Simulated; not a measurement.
# FeC2N2Sb2, r2SCANh: a self-consistent calculation at fixed positions

Program: an electronic-structure code (development build), plane waves with its own PAW datasets. The cell is a known structure type with other elements put in, at an estimated volume. It was generated, and needn't be a real material.

## Input

Lengths are in Å, energies in eV and positions fractional. Keys for the starting density, mixing and convergence are left out.

```yaml
crystal:
  lattice:
    - [0.0, 3.953172, 0.0]
    - [5.614941, -1.976586, 0.0]
    - [1.690663, 0.0, -6.292928]
  atoms:
    - { symbol: Fe, position: [0.0, 0.0, 0.0] }
    - { symbol: C, position: [0.75861, 0.51722, 0.778] }
    - { symbol: C, position: [0.24139, 0.48278, 0.222] }
    - { symbol: "N", position: [0.85963, 0.71926, 0.82342] }
    - { symbol: "N", position: [0.14037, 0.28074, 0.17658] }
    - { symbol: Sb, position: [0.6103, 0.2206, 0.7332] }
    - { symbol: Sb, position: [0.3897, 0.7794, 0.2668] }
kpoints:
  mp_grid: { grid: [3, 2, 2], shift: [0, 0, 0] }
magnetization:
  spin_polarized: false
scf:
  occupations: { method: fermi_dirac }
hamiltonian:
  pseudopotentials: { kind: paw }
  xc: r2scanh
basis:
  ecutwfc: 500
```

## Result

The hybrid ran on the mesh above. Its free energy and density were then corrected to a 5×4×3 mesh, by adding the change that an r2SCAN run showed between the two meshes.

- Free energy: -18747.1719 eV per cell, -2678.1674 eV per atom (its zero depends on the PAW datasets)
- Valence electrons: 64
- k-points at the start of the run: 8
- Spin: not polarised

Electrons near each atom are the smooth valence density's integral over a sphere (radii in Å: Fe 1.40, C 1.06, N 1.02, Sb 1.40). The spheres may overlap, only waves up to 11 Å⁻¹ are summed, and the values aren't ionic charges.

| Atom | Electrons |
|---|---|
| Fe 1 | 15.48 |
| C 2 | 4.67 |
| C 3 | 4.67 |
| N 4 | 5.10 |
| N 5 | 5.10 |
| Sb 6 | 13.58 |
| Sb 7 | 13.58 |

Long-wave Fourier components of the smooth valence density, as its integral over the cell times exp(-iG·r), in electrons:

| h k l | d, Å | Re | Im |
|---|---|---|---|
| 0 0 1 | 6.293 | 17.2 | 0.00 |
| 0 1 0 | 5.423 | 10.6 | 0.00 |
| 0 1 1 | 4.764 | 26.2 | 0.00 |
| 1 0 0 | 3.714 | 1.92 | 0.00 |
| 1 -1 0 | 3.714 | 1.92 | 0.00 |
| 0 1 -1 | 3.664 | -2.32 | 0.00 |
| 1 0 1 | 3.331 | -6.34 | 0.00 |
| 1 -1 -1 | 3.331 | -6.32 | 0.00 |
| 0 0 2 | 3.147 | -14.9 | 0.00 |
| 0 1 2 | 3.092 | 4.28 | 0.00 |
| 1 0 -1 | 3.081 | 35.7 | 0.00 |
| 1 -1 1 | 3.081 | 35.8 | 0.00 |
| 0 2 1 | 2.764 | 19.8 | 0.00 |
| 0 2 0 | 2.711 | -6.09 | 0.00 |

This state isn't known to be the ground state.
